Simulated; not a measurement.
# O8Bi4Li4, a composed functional: a self-consistent calculation at fixed positions

Program: an electronic-structure code (development build), plane waves with its own PAW datasets. The cell matches entry 1537421 of the Crystallography Open Database, at 1.049 times its volume per atom.

## Input

Lengths are in Å, energies in eV and positions fractional. Keys for the starting density, mixing and convergence are left out.

```yaml
crystal:
  lattice:
    - [0.0, 0.0, 5.058129]
    - [0.0, -5.272525, 0.0]
    - [9.133692, 2.636262, -2.529064]
  atoms:
    - { symbol: O, position: [0.088, 0.319, 0.176] }
    - { symbol: O, position: [0.912, 0.681, 0.824] }
    - { symbol: O, position: [0.588, 0.857, 0.176] }
    - { symbol: O, position: [0.412, 0.143, 0.824] }
    - { symbol: O, position: [0.211, 0.95, 0.422] }
    - { symbol: O, position: [0.789, 0.05, 0.578] }
    - { symbol: O, position: [0.711, 0.472, 0.422] }
    - { symbol: O, position: [0.289, 0.528, 0.578] }
    - { symbol: Bi, position: [0.0893, 0.8582, 0.1786] }
    - { symbol: Bi, position: [0.9107, 0.1418, 0.8214] }
    - { symbol: Bi, position: [0.5893, 0.3204, 0.1786] }
    - { symbol: Bi, position: [0.4107, 0.6796, 0.8214] }
    - { symbol: Li, position: [0.5, 0.25, 0.5] }
    - { symbol: Li, position: [0.0, 0.75, 0.5] }
    - { symbol: Li, position: [0.5, 0.75, 0.5] }
    - { symbol: Li, position: [0.0, 0.25, 0.5] }
kpoints:
  mp_grid: { grid: [4, 4, 2], shift: [0.5, 0.0, 0.0] }
magnetization:
  spin_polarized: false
scf:
  occupations: { method: methfessel_paxton, width: 0.2569 }
  lower_state_search: "off"
hamiltonian:
  pseudopotentials: { kind: paw }
  xc: { exchange: r2scan, correlation: pbe }
basis:
  ecutwfc: 500
```

## Result

- Free energy: -55007.6928 eV per cell, -3437.9808 eV per atom (its zero depends on the PAW datasets)
- Energy extrapolated to zero smearing: -55007.6928 eV per cell
- Valence electrons: 120
- k-points at the start of the run: 16
- Spin: not polarised

Electrons near each atom are the smooth valence density's integral over a sphere (radii in Å: O 0.95, Bi 1.40, Li 1.40). The spheres may overlap, only waves up to 11 Å⁻¹ are summed, and the values aren't ionic charges.

| Atom | Electrons |
|---|---|
| O 1 | 5.54 |
| O 2 | 5.54 |
| O 3 | 5.54 |
| O 4 | 5.54 |
| O 5 | 5.66 |
| O 6 | 5.66 |
| O 7 | 5.66 |
| O 8 | 5.66 |
| Bi 9 | 12.51 |
| Bi 10 | 12.51 |
| Bi 11 | 12.51 |
| Bi 12 | 12.51 |
| Li 13 | 3.72 |
| Li 14 | 3.72 |
| Li 15 | 3.72 |
| Li 16 | 3.72 |

Long-wave Fourier components of the smooth valence density, as its integral over the cell times exp(-iG·r), in electrons:

| h k l | d, Å | Re | Im |
|---|---|---|---|
| 0 0 1 | 9.134 | 2.20 | 0.00 |
| 0 1 0 | 5.066 | 6.41 | 0.00 |
| 0 1 -1 | 5.066 | 6.41 | 0.00 |
| 0 0 2 | 4.567 | -18.2 | 0.00 |
| 0 1 1 | 3.986 | 0.30 | 0.00 |
| 0 1 -2 | 3.986 | 0.30 | 0.00 |
| 1 -1 1 | 3.389 | -23.3 | 0.00 |
| 1 -1 -1 | 3.389 | 23.3 | 0.00 |
| 1 1 0 | 3.389 | 23.3 | 0.00 |
| 1 1 -2 | 3.389 | -23.3 | 0.00 |
| 0 0 3 | 3.045 | -58.1 | 0.00 |
| 0 1 2 | 3.003 | -6.72 | 0.00 |
| 0 1 -3 | 3.003 | -6.72 | 0.00 |
| 1 1 -3 | 2.851 | 5.40 | 0.00 |

This state isn't known to be the ground state.
